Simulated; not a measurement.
# BaThO3, HSE06 with spin-orbit coupling: a self-consistent calculation at fixed positions

Program: an electronic-structure code (development build), plane waves with its own PAW datasets. The cell matches entry 1010407 of the Crystallography Open Database, at 0.971 times its volume per atom.

## Input

Lengths are in Å, energies in eV and positions fractional. Keys for the starting density, mixing and convergence are left out.

```yaml
crystal:
  lattice:
    - [4.435795, 0.0, 0.0]
    - [0.0, 4.435795, 0.0]
    - [0.0, 0.0, 4.435795]
  atoms:
    - { symbol: Ba, position: [0.0, 0.0, 0.0] }
    - { symbol: Th, position: [0.5, 0.5, 0.5] }
    - { symbol: O, position: [0.5, 0.5, 0.0] }
    - { symbol: O, position: [0.0, 0.5, 0.5] }
    - { symbol: O, position: [0.5, 0.0, 0.5] }
kpoints:
  mp_grid: { grid: [2, 2, 2], shift: [0, 0, 0] }
magnetization:
  noncollinear: true
  spin_orbit: true
scf:
  occupations: { method: fermi_dirac }
hamiltonian:
  pseudopotentials: { kind: paw_fr }
  xc: hse06
basis:
  ecutwfc: 420
```

## Result

The hybrid ran on the mesh above. Its free energy and density were then corrected to a 4×4×4 mesh, by adding the change that a PBE run showed between the two meshes.

- Free energy: -20931.2843 eV per cell, -4186.2569 eV per atom (its zero depends on the PAW datasets)
- Valence electrons: 40
- k-points at the start of the run: 4
- Spin: spinor wavefunctions, with every site's spin moment under 0.01 μB

Electrons near each atom are the smooth valence density's integral over a sphere (radii in Å: Ba 1.40, Th 1.40, O 0.95). The spheres may overlap, only waves up to 11 Å⁻¹ are summed, and the values aren't ionic charges.

| Atom | Electrons |
|---|---|
| Ba 1 | 7.29 |
| Th 2 | 9.00 |
| O 3 | 5.78 |
| O 4 | 5.78 |
| O 5 | 5.78 |

Long-wave Fourier components of the smooth valence density, as its integral over the cell times exp(-iG·r), in electrons:

| h k l | d, Å | Re | Im |
|---|---|---|---|
| 0 0 1 | 4.436 | -6.64 | 0.00 |
| 0 1 0 | 4.436 | -6.64 | 0.00 |
| 1 0 0 | 4.436 | -6.64 | 0.00 |
| 0 1 1 | 3.137 | 3.26 | 0.00 |
| 0 1 -1 | 3.137 | 3.26 | 0.00 |
| 1 0 1 | 3.137 | 3.26 | 0.00 |
| 1 0 -1 | 3.137 | 3.26 | 0.00 |
| 1 1 0 | 3.137 | 3.26 | 0.00 |
| 1 -1 0 | 3.137 | 3.26 | 0.00 |
| 1 1 1 | 2.561 | 11.9 | 0.00 |
| 1 1 -1 | 2.561 | 11.9 | 0.00 |
| 1 -1 1 | 2.561 | 11.9 | 0.00 |
| 1 -1 -1 | 2.561 | 11.9 | 0.00 |
| 0 0 2 | 2.218 | 13.8 | 0.00 |

This state isn't known to be the ground state.
